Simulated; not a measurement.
# Mn2SiFe, PBE: a self-consistent calculation at fixed positions

Program: an electronic-structure code (development build), plane waves with its own PAW datasets. The cell is a known structure type with other elements put in, at an estimated volume, with no exact symmetry. It was generated, and needn't be a real material.

## Input

Lengths are in Å, energies in eV and positions fractional. Keys for the starting density, mixing and convergence are left out.

```yaml
crystal:
  lattice:
    - [-0.27500292, 3.13776463, 2.93142027]
    - [2.88671187, 0.18125301, 2.95340582]
    - [2.73054835, 2.96414304, 0.05498992]
  atoms:
    - { symbol: Mn, position: [0.999749713, 0.006072736, 0.001536255], spin: 3.01, spin_axis: [0.0, 0.0, 1.0] }
    - { symbol: Mn, position: [0.265544531, 0.262739652, 0.219677415], spin: 3.01, spin_axis: [1.0, 0.0, 0.0] }
    - { symbol: Si, position: [0.500006087, 0.50547232, 0.480160869] }
    - { symbol: Fe, position: [0.751045106, 0.750869597, 0.730431384], spin: 2.67, spin_axis: [0.0, 0.0, -1.0] }
kpoints:
  mp_grid: { grid: [5, 5, 6], shift: [0.0, 0.0, 0.5] }
magnetization:
  noncollinear: true
  spin_orbit: false
scf:
  occupations: { method: fermi_dirac, width: 0.1202 }
hamiltonian:
  pseudopotentials: { kind: paw }
  xc: pbe
basis:
  ecutwfc: 420
```

## Result

The moments were held by a constraint that the input above leaves out: spin_locking {"lock_directions": true}.

- Free energy: -12914.5279 eV per cell, -3228.6320 eV per atom (its zero depends on the PAW datasets)
- Energy extrapolated to zero smearing: -12914.4411 eV per cell
- Valence electrons: 50
- k-points at the start of the run: 75
- Spin: spinor wavefunctions
- Total spin moment of the cell: about (0.0, 0.0, 2.2) μB

Electrons near each atom are the smooth valence density's integral over a sphere (radii in Å: Mn 1.40, Si 1.40, Fe 1.40). The spheres may overlap, only waves up to 11 Å⁻¹ are summed, and the values aren't ionic charges. The spin moments are the program's own, under a smooth weight round each atom that overlaps its neighbours', so an atom can show some of a neighbour's spin and they needn't add up to the total.

| Atom | Electrons | Spin moment (x, y, z), μB |
|---|---|---|
| Mn 1 | 14.66 | 0.00, 0.00, 2.39 |
| Mn 2 | 14.78 | 0.01, 0.00, 0.02 |
| Si 3 | 3.59 | 0.00, 0.00, -0.01 |
| Fe 4 | 15.91 | 0.00, 0.00, -0.33 |

Long-wave Fourier components of the smooth valence density, as the integral over the cell of the density times exp(-iG·r), in electrons:

| h k l | d, Å | Re | Im |
|---|---|---|---|
| 1 0 0 | 3.560 | 8.75 | 1.11 |
| 0 1 0 | 3.390 | 8.84 | 0.70 |
| 1 1 1 | 3.384 | 10.9 | -1.61 |
| 0 0 1 | 3.246 | 10.2 | 0.88 |
| 1 0 1 | 2.954 | -10.3 | -2.25 |
| 0 1 1 | 2.939 | -10.2 | -2.89 |
| 1 1 0 | 2.914 | -10.2 | 1.56 |
| 1 -1 0 | 2.162 | 25.3 | 0.17 |
| 2 1 1 | 2.148 | 25.0 | -0.09 |
| 1 0 -1 | 2.072 | 23.7 | -3.23 |
| 1 2 1 | 2.067 | 24.0 | -0.26 |
| 1 1 2 | 2.013 | 22.9 | 3.03 |
| 0 1 -1 | 2.008 | 22.9 | -3.27 |
| 2 0 1 | 1.850 | 7.82 | -0.86 |
